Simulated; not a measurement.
# Zn2, PBE: a self-consistent calculation at fixed positions

Program: an electronic-structure code (development build), plane waves with its own PAW datasets. The system is an isolated atom, molecule or cluster in a periodic box.

## Input

Lengths are in Å, energies in eV and positions fractional. Keys for the starting density, mixing and convergence are left out.

```yaml
crystal:
  lattice:
    - [7.446799, 0.0, 0.0]
    - [0.0, 8.67706, 0.0]
    - [0.0, 0.0, 8.894898]
  atoms:
    - { symbol: Zn, position: [0.659542, 0.18166, 0.365581] }
    - { symbol: Zn, position: [0.829949, 0.301342, 0.585128] }
kpoints:
  mp_grid: { grid: [1, 1, 1], shift: [0.0, 0.0, 0.0] }
magnetization:
  spin_polarized: false
scf:
  occupations: { method: fermi_dirac }
  lower_state_search: "off"
hamiltonian:
  pseudopotentials: { kind: paw }
  xc: pbe
basis:
  ecutwfc: 420
```

## Result

- Free energy: -6635.7438 eV per cell, -3317.8719 eV per atom (its zero depends on the PAW datasets)
- Energy extrapolated to zero smearing: -6635.7438 eV per cell
- Valence electrons: 24
- k-points at the start of the run: 1
- Spin: not polarised

Electrons near each atom are the smooth valence density's integral over a sphere (radii in Å: Zn 1.40). The spheres may overlap, only waves up to 11 Å⁻¹ are summed, and the values aren't ionic charges.

| Atom | Electrons |
|---|---|
| Zn 1 | 10.92 |
| Zn 2 | 10.92 |

Long-wave Fourier components of the smooth valence density, as its integral over the cell times exp(-iG·r), in electrons:

| h k l | d, Å | Re | Im |
|---|---|---|---|
| 0 0 1 | 8.895 | -17.3 | -2.70 |
| 0 1 0 | 8.677 | 1.13 | -21.1 |
| 1 0 0 | 7.447 | -0.63 | 19.2 |
| 0 1 1 | 6.211 | -2.15 | 10.2 |
| 0 1 -1 | 6.211 | 2.09 | 20.6 |
| 1 0 1 | 5.710 | 1.33 | -7.02 |
| 1 0 -1 | 5.710 | -2.57 | -21.0 |
| 1 1 0 | 5.651 | 12.9 | 1.12 |
| 1 -1 0 | 5.651 | -21.0 | 0.43 |
| 1 1 1 | 4.770 | 0.67 | 0.16 |
| 1 1 -1 | 4.770 | -19.9 | 1.36 |
| 1 -1 1 | 4.770 | 13.3 | 1.81 |
| 1 -1 -1 | 4.770 | 17.3 | -3.07 |
| 0 0 2 | 4.447 | 3.56 | 1.14 |

This state isn't known to be the ground state.
